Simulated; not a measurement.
# SmSb, a composed functional: a self-consistent calculation at fixed positions

Program: an electronic-structure code (development build), plane waves with its own PAW datasets. The cell is a known structure type with other elements put in, at an estimated volume. It was generated, and needn't be a real material.

## Input

Lengths are in Å, energies in eV and positions fractional. Keys for the starting density, mixing and convergence are left out.

```yaml
crystal:
  lattice:
    - [0.0, 3.146864, 3.146864]
    - [3.146864, 0.0, 3.146864]
    - [3.146864, 3.146864, 0.0]
  atoms:
    - { symbol: Sm, position: [0.5, 0.5, 0.5] }
    - { symbol: Sb, position: [0.0, 0.0, 0.0] }
kpoints:
  mp_grid: { grid: [5, 5, 5], shift: [0.0, 0.0, 0.0] }
magnetization:
  spin_polarized: false
scf:
  occupations: { method: fermi_dirac }
  lower_state_search: "off"
hamiltonian:
  pseudopotentials: { kind: paw }
  xc:
    exchange: { pbe: { weight: 1.0, kappa: 1.108, mu: 0.1486 } }
    correlation: pbe
basis:
  ecutwfc: 420
```

## Result

- Free energy: -14587.1024 eV per cell, -7293.5512 eV per atom (its zero depends on the PAW datasets)
- Energy extrapolated to zero smearing: -14586.6874 eV per cell
- Valence electrons: 31
- k-points at the start of the run: 10
- Spin: not polarised

Electrons near each atom are the smooth valence density's integral over a sphere (radii in Å: Sm 1.40, Sb 1.40). The spheres may overlap, only waves up to 11 Å⁻¹ are summed, and the values aren't ionic charges.

| Atom | Electrons |
|---|---|
| Sm 1 | 13.66 |
| Sb 2 | 13.25 |

Long-wave Fourier components of the smooth valence density, as its integral over the cell times exp(-iG·r), in electrons:

| h k l | d, Å | Re | Im |
|---|---|---|---|
| 0 0 1 | 3.634 | 0.14 | 0.00 |
| 0 1 0 | 3.634 | 0.14 | 0.00 |
| 1 0 0 | 3.634 | 0.14 | 0.00 |
| 1 1 1 | 3.634 | 0.14 | 0.00 |
| 0 1 1 | 3.147 | 18.2 | 0.00 |
| 1 0 1 | 3.147 | 18.2 | 0.00 |
| 1 1 0 | 3.147 | 18.2 | 0.00 |
| 1 1 2 | 2.225 | 12.7 | 0.00 |
| 1 2 1 | 2.225 | 12.7 | 0.00 |
| 1 -1 0 | 2.225 | 12.7 | 0.00 |
| 2 1 1 | 2.225 | 12.7 | 0.00 |
| 0 1 -1 | 2.225 | 12.7 | 0.00 |
| 1 0 -1 | 2.225 | 12.7 | 0.00 |
| 2 2 1 | 1.898 | 0.76 | 0.00 |

This state isn't known to be the ground state.
